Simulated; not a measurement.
# B4COCl6, PBE: a self-consistent calculation at fixed positions

Program: an electronic-structure code (development build), plane waves with its own PAW datasets. The cell is strained, with displaced atoms. It was generated, and needn't be a real material.

## Input

Lengths are in Å, energies in eV and positions fractional. Keys for the starting density, mixing and convergence are left out.

```yaml
crystal:
  lattice:
    - [5.618409, 3.129372, 2.622722]
    - [-5.62047, 3.162957, 2.584516]
    - [0.028055, -6.174832, 2.454057]
  atoms:
    - { symbol: B, position: [0.308065, 0.289569, 0.308826] }
    - { symbol: B, position: [0.303581, 0.312748, 0.055468] }
    - { symbol: B, position: [0.055398, 0.305893, 0.317251] }
    - { symbol: B, position: [0.314457, 0.071181, 0.324953] }
    - { symbol: C, position: [0.504721, 0.506887, 0.505445] }
    - { symbol: O, position: [0.651318, 0.655842, 0.655263] }
    - { symbol: Cl, position: [0.123346, 0.119094, 0.799469] }
    - { symbol: Cl, position: [0.795716, 0.113152, 0.101685] }
    - { symbol: Cl, position: [0.11308, 0.803491, 0.124851] }
    - { symbol: Cl, position: [0.551243, 0.548732, 0.079238] }
    - { symbol: Cl, position: [0.090115, 0.540509, 0.539084] }
    - { symbol: Cl, position: [0.536393, 0.079569, 0.536353] }
kpoints:
  mp_grid: { grid: [3, 3, 3], shift: [0.0, 0.5, 0.0] }
magnetization:
  spin_polarized: false
scf:
  occupations: { method: fermi_dirac }
  lower_state_search: "off"
hamiltonian:
  pseudopotentials: { kind: paw }
  xc: pbe
basis:
  ecutwfc: 420
```

## Result

- Free energy: -7924.1114 eV per cell, -660.3426 eV per atom (its zero depends on the PAW datasets)
- Energy extrapolated to zero smearing: -7924.1114 eV per cell
- Valence electrons: 64
- k-points at the start of the run: 14
- Spin: not polarised

Electrons near each atom are the smooth valence density's integral over a sphere (radii in Å: B 1.15, C 1.06, O 0.95, Cl 1.28). The spheres may overlap, only waves up to 11 Å⁻¹ are summed, and the values aren't ionic charges.

| Atom | Electrons |
|---|---|
| B 1 | 3.75 |
| B 2 | 3.26 |
| B 3 | 3.22 |
| B 4 | 3.46 |
| C 5 | 4.94 |
| O 6 | 5.97 |
| Cl 7 | 6.43 |
| Cl 8 | 6.33 |
| Cl 9 | 6.34 |
| Cl 10 | 6.24 |
| Cl 11 | 6.34 |
| Cl 12 | 6.36 |

Long-wave Fourier components of the smooth valence density, as its integral over the cell times exp(-iG·r), in electrons:

| h k l | d, Å | Re | Im |
|---|---|---|---|
| 1 0 0 | 6.052 | -3.01 | -5.24 |
| 0 1 0 | 6.029 | -2.05 | -4.97 |
| 0 0 1 | 5.827 | -2.66 | -4.84 |
| 1 -1 0 | 5.619 | 9.52 | -0.15 |
| 0 1 -1 | 5.451 | 8.53 | 0.44 |
| 1 0 -1 | 5.422 | 9.05 | 1.77 |
| 1 -1 1 | 4.064 | 6.46 | 4.32 |
| 1 1 -1 | 4.037 | 7.20 | 3.51 |
| 1 -1 -1 | 4.027 | 8.05 | -3.90 |
| 1 1 0 | 3.582 | 0.78 | -1.09 |
| 1 0 1 | 3.547 | 1.85 | 0.13 |
| 0 1 1 | 3.530 | 1.88 | -0.92 |
| 2 -1 0 | 3.325 | -14.1 | 1.88 |
| 1 -2 0 | 3.314 | -13.4 | -2.42 |

This state isn't known to be the ground state.
